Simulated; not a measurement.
# WSr2O6Co, r2SCAN: a self-consistent calculation at fixed positions

Program: an electronic-structure code (development build), plane waves with its own PAW datasets. The cell is strained, with displaced atoms. It was generated, and needn't be a real material.

## Input

Lengths are in Å, energies in eV and positions fractional. Keys for the starting density, mixing and convergence are left out.

```yaml
crystal:
  lattice:
    - [0.025852, 3.938214, 3.964836]
    - [3.964081, 0.010923, 3.979766]
    - [3.985818, 3.974881, -0.010815]
  atoms:
    - { symbol: W, position: [0.02679, 0.973886, 0.011568] }
    - { symbol: Sr, position: [0.232735, 0.249627, 0.27966] }
    - { symbol: Sr, position: [0.770802, 0.782658, 0.67203] }
    - { symbol: O, position: [0.746369, 0.325818, 0.187488] }
    - { symbol: O, position: [0.297409, 0.785453, 0.197355] }
    - { symbol: O, position: [0.249172, 0.714651, 0.755513] }
    - { symbol: O, position: [0.68104, 0.280194, 0.759237] }
    - { symbol: O, position: [0.213239, 0.277298, 0.788915] }
    - { symbol: O, position: [0.682987, 0.792992, 0.325615] }
    - { symbol: Co, position: [0.519134, 0.485424, 0.541586] }
kpoints:
  mp_grid: { grid: [4, 4, 4], shift: [0.5, 0.5, 0.5] }
magnetization:
  spin_polarized: false
scf:
  occupations: { method: fermi_dirac }
  lower_state_search: "off"
hamiltonian:
  pseudopotentials: { kind: paw }
  xc: r2scan
basis:
  ecutwfc: 500
```

## Result

- Free energy: -26054.2293 eV per cell, -2605.4229 eV per atom (its zero depends on the PAW datasets)
- Energy extrapolated to zero smearing: -26054.1540 eV per cell
- Valence electrons: 87
- k-points at the start of the run: 32
- Spin: not polarised

Electrons near each atom are the smooth valence density's integral over a sphere (radii in Å: W 1.40, Sr 1.40, O 0.95, Co 1.39). The spheres may overlap, only waves up to 11 Å⁻¹ are summed, and the values aren't ionic charges.

| Atom | Electrons |
|---|---|
| W 1 | 12.79 |
| Sr 2 | 8.04 |
| Sr 3 | 8.17 |
| O 4 | 5.64 |
| O 5 | 5.75 |
| O 6 | 5.76 |
| O 7 | 5.97 |
| O 8 | 5.71 |
| O 9 | 5.75 |
| Co 10 | 18.69 |

Long-wave Fourier components of the smooth valence density, as the integral over the cell of the density times exp(-iG·r), in electrons:

| h k l | d, Å | Re | Im |
|---|---|---|---|
| 0 0 1 | 4.603 | -5.28 | 3.49 |
| 1 1 1 | 4.587 | -4.97 | 3.09 |
| 0 1 0 | 4.570 | -6.16 | 0.39 |
| 1 0 0 | 4.547 | -7.83 | -0.39 |
| 1 1 0 | 3.978 | 20.1 | -2.61 |
| 0 1 1 | 3.962 | 19.3 | -8.97 |
| 1 0 1 | 3.951 | 20.4 | -9.52 |
| 1 1 2 | 2.814 | 14.4 | -14.1 |
| 0 1 -1 | 2.812 | 15.6 | 3.26 |
| 1 2 1 | 2.808 | 19.9 | 0.36 |
| 1 0 -1 | 2.805 | 18.4 | -4.72 |
| 2 1 1 | 2.794 | 18.5 | -6.70 |
| 1 -1 0 | 2.781 | 17.8 | -2.93 |
| 1 1 -1 | 2.402 | 6.94 | -4.88 |

This state isn't known to be the ground state. Spin polarisation was switched off, and a magnetic state may lie much lower.
